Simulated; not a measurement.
# Au2SrSi2, a composed functional: a self-consistent calculation at fixed positions

Program: an electronic-structure code (development build), plane waves with its own PAW datasets. The cell is strained, with displaced atoms. It was generated, and needn't be a real material.

## Input

Lengths are in Å, energies in eV and positions fractional. Keys for the starting density, mixing and convergence are left out.

```yaml
crystal:
  lattice:
    - [0.010403, 4.337798, 0.000525]
    - [4.329266, 0.010403, -0.010326]
    - [2.181815, 2.173492, -5.005439]
  atoms:
    - { symbol: Au, position: [0.745088, 0.271291, 0.500518] }
    - { symbol: Au, position: [0.221371, 0.72191, 0.518261] }
    - { symbol: Sr, position: [0.99699, 0.012742, 0.001101] }
    - { symbol: Si, position: [0.391732, 0.394387, 0.243953] }
    - { symbol: Si, position: [0.620647, 0.664602, 0.712153] }
kpoints:
  mp_grid: { grid: [3, 3, 2], shift: [0, 0, 0] }
magnetization:
  spin_polarized: false
scf:
  occupations: { method: cold, width: 0.0638 }
hamiltonian:
  pseudopotentials: { kind: paw }
  xc: { exchange: pbesol, correlation: pbesol, exx: { coeff: 0.297 } }
basis:
  ecutwfc: 420
```

## Result

The hybrid ran on the mesh above. Its free energy and density were then corrected to a 5×5×4 mesh, by adding the change that a PBEsol run showed between the two meshes.

- Free energy: -30877.1280 eV per cell, -6175.4256 eV per atom (its zero depends on the PAW datasets)
- Valence electrons: 56
- k-points at the start of the run: 10
- Spin: not polarised

Electrons near each atom are the smooth valence density's integral over a sphere (radii in Å: Au 1.40, Sr 1.40, Si 1.40). The spheres may overlap, only waves up to 11 Å⁻¹ are summed, and the values aren't ionic charges.

| Atom | Electrons |
|---|---|
| Au 1 | 18.21 |
| Au 2 | 18.22 |
| Sr 3 | 8.10 |
| Si 4 | 3.46 |
| Si 5 | 3.78 |

Long-wave Fourier components of the smooth valence density, as its integral over the cell times exp(-iG·r), in electrons:

| h k l | d, Å | Re | Im |
|---|---|---|---|
| 0 0 1 | 5.000 | -24.7 | 1.76 |
| 1 0 0 | 3.980 | 5.35 | 0.45 |
| 0 1 1 | 3.980 | 6.30 | -0.52 |
| 1 0 1 | 3.979 | 3.38 | -0.17 |
| 0 1 0 | 3.966 | -0.79 | -0.12 |
| 1 1 1 | 3.072 | -16.6 | -2.13 |
| 1 -1 0 | 3.057 | -16.9 | -1.20 |
| 0 1 2 | 2.647 | 4.01 | -0.18 |
| 1 0 -1 | 2.644 | 2.15 | -0.51 |
| 1 0 2 | 2.643 | 4.18 | 0.29 |
| 0 1 -1 | 2.635 | 9.14 | -0.27 |
| 1 1 2 | 2.621 | 23.9 | -0.10 |
| 1 1 0 | 2.614 | 23.5 | 2.30 |
| 1 -1 -1 | 2.612 | 24.0 | 3.30 |

This state isn't known to be the ground state.
